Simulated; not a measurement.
# F11Hf2VNa, a composed functional: a self-consistent calculation at fixed positions

Program: an electronic-structure code (development build), plane waves with its own PAW datasets. The cell is strained, with displaced atoms. It was generated, and needn't be a real material.

## Input

Lengths are in Å, energies in eV and positions fractional. Keys for the starting density, mixing and convergence are left out.

```yaml
crystal:
  lattice:
    - [4.522298, 3.369208, -0.054088]
    - [4.513369, -3.357181, -0.063498]
    - [3.467172, -0.005176, -6.97775]
  atoms:
    - { symbol: F, position: [0.271715, 0.25803, 0.887865] }
    - { symbol: F, position: [0.730299, 0.735341, 0.111083] }
    - { symbol: Hf, position: [0.513586, 0.492043, 0.785186] }
    - { symbol: Hf, position: [0.511326, 0.480739, 0.237726] }
    - { symbol: V, position: [0.994432, 0.986575, 0.505277] }
    - { symbol: F, position: [0.517358, 0.492419, 0.499592] }
    - { symbol: F, position: [0.224868, 0.810825, 0.683809] }
    - { symbol: F, position: [0.208055, 0.786805, 0.298542] }
    - { symbol: F, position: [0.768837, 0.196127, 0.306661] }
    - { symbol: F, position: [0.796903, 0.233156, 0.679051] }
    - { symbol: F, position: [0.334075, 0.657687, 0.005157] }
    - { symbol: F, position: [0.688042, 0.338824, 0.010658] }
    - { symbol: Na, position: [0.001325, 0.999611, 0.996332] }
    - { symbol: F, position: [0.266879, 0.240362, 0.34892] }
    - { symbol: F, position: [0.723934, 0.754807, 0.651745] }
kpoints:
  mp_grid: { grid: [4, 4, 3], shift: [0.5, 0.0, 0.5] }
magnetization:
  spin_polarized: false
scf:
  occupations: { method: fermi_dirac, width: 0.0428 }
  lower_state_search: "off"
hamiltonian:
  pseudopotentials: { kind: paw }
  xc:
    exchange: { pbe: { weight: 1.0, kappa: 0.883, mu: 0.1445 } }
    correlation: { pbe: { weight: 1.0, beta: 0.0427 } }
basis:
  ecutwfc: 420
```

## Result

- Free energy: -44489.6087 eV per cell, -2965.9739 eV per atom (its zero depends on the PAW datasets)
- Energy extrapolated to zero smearing: -44489.5349 eV per cell
- Valence electrons: 151
- k-points at the start of the run: 24
- Spin: not polarised

Electrons near each atom are the smooth valence density's integral over a sphere (radii in Å: F 0.96, Hf 1.40, V 1.40, Na 1.40). The spheres may overlap, only waves up to 11 Å⁻¹ are summed, and the values aren't ionic charges.

| Atom | Electrons |
|---|---|
| F 1 | 6.77 |
| F 2 | 6.78 |
| Hf 3 | 24.62 |
| Hf 4 | 24.84 |
| V 5 | 12.17 |
| F 6 | 6.76 |
| F 7 | 6.72 |
| F 8 | 6.73 |
| F 9 | 6.81 |
| F 10 | 6.76 |
| F 11 | 6.79 |
| F 12 | 6.81 |
| Na 13 | 8.45 |
| F 14 | 6.77 |
| F 15 | 6.80 |

Long-wave Fourier components of the smooth valence density, as its integral over the cell times exp(-iG·r), in electrons:

| h k l | d, Å | Re | Im |
|---|---|---|---|
| 0 0 1 | 6.932 | 2.75 | -1.11 |
| 1 0 0 | 5.168 | -35.4 | 4.68 |
| 0 1 0 | 5.150 | -32.1 | -3.37 |
| 1 0 1 | 4.880 | -12.5 | 0.67 |
| 0 1 1 | 4.879 | -16.4 | 0.21 |
| 1 1 1 | 4.475 | 3.11 | -2.13 |
| 1 1 0 | 4.020 | 75.3 | -1.40 |
| 1 0 -1 | 3.663 | -7.58 | -1.68 |
| 0 1 -1 | 3.651 | -8.51 | -0.93 |
| 1 1 2 | 3.545 | -22.7 | 2.29 |
| 0 0 2 | 3.466 | -20.7 | 2.06 |
| 0 1 2 | 3.372 | 55.9 | -1.39 |
| 1 0 2 | 3.368 | 58.4 | -6.18 |
| 1 -1 0 | 3.363 | 54.4 | -8.09 |

This state isn't known to be the ground state.
